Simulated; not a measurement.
# Te2AlHo, PBE: a self-consistent calculation at fixed positions

Program: an electronic-structure code (development build), plane waves with its own PAW datasets. The cell is a known structure type with other elements put in, then strained and with its atoms displaced. It was generated, and needn't be a real material.

## Input

Lengths are in Å, energies in eV and positions fractional. Keys for the starting density, mixing and convergence are left out.

```yaml
crystal:
  lattice:
    - [4.850451, -0.062836, -0.106556]
    - [-2.479643, 4.261614, 0.03094]
    - [-0.168739, -0.040845, 7.47602]
  atoms:
    - { symbol: Te, position: [0.667373, 0.348015, 0.10328] }
    - { symbol: Te, position: [0.329817, 0.664306, 0.609717] }
    - { symbol: Al, position: [0.333041, 0.693611, 0.984953] }
    - { symbol: Ho, position: [0.002825, 0.024357, 0.407612] }
kpoints:
  mp_grid: { grid: [4, 4, 3], shift: [0.5, 0.0, 0.5] }
magnetization:
  spin_polarized: false
scf:
  occupations: { method: fermi_dirac }
  lower_state_search: "off"
hamiltonian:
  pseudopotentials: { kind: paw }
  xc: pbe
basis:
  ecutwfc: 420
```

## Result

- Free energy: -25817.0931 eV per cell, -6454.2733 eV per atom (its zero depends on the PAW datasets)
- Energy extrapolated to zero smearing: -25816.7027 eV per cell
- Valence electrons: 56
- k-points at the start of the run: 24
- Spin: not polarised

Electrons near each atom are the smooth valence density's integral over a sphere (radii in Å: Te 1.40, Al 1.40, Ho 1.40). The spheres may overlap, only waves up to 11 Å⁻¹ are summed, and the values aren't ionic charges.

| Atom | Electrons |
|---|---|
| Te 1 | 14.08 |
| Te 2 | 14.17 |
| Al 3 | 1.73 |
| Ho 4 | 18.83 |

Long-wave Fourier components of the smooth valence density, as its integral over the cell times exp(-iG·r), in electrons:

| h k l | d, Å | Re | Im |
|---|---|---|---|
| 0 0 1 | 7.470 | -13.4 | -9.74 |
| 1 -1 0 | 4.253 | 4.20 | 2.64 |
| 0 1 0 | 4.229 | 2.57 | -0.83 |
| 1 0 0 | 4.158 | 3.95 | -1.39 |
| 1 -1 -1 | 3.750 | -1.64 | -7.34 |
| 0 0 2 | 3.735 | 12.2 | -7.40 |
| 1 0 -1 | 3.703 | -25.4 | 23.1 |
| 0 1 -1 | 3.699 | -0.85 | -3.62 |
| 0 1 1 | 3.662 | -26.3 | -19.7 |
| 1 -1 1 | 3.644 | -23.4 | -25.3 |
| 1 0 1 | 3.567 | -1.71 | 5.93 |
| 1 -1 -2 | 2.854 | 4.98 | -19.8 |
| 1 0 -2 | 2.841 | 3.06 | -20.4 |
| 0 1 -2 | 2.816 | 0.48 | -22.2 |

This state isn't known to be the ground state.
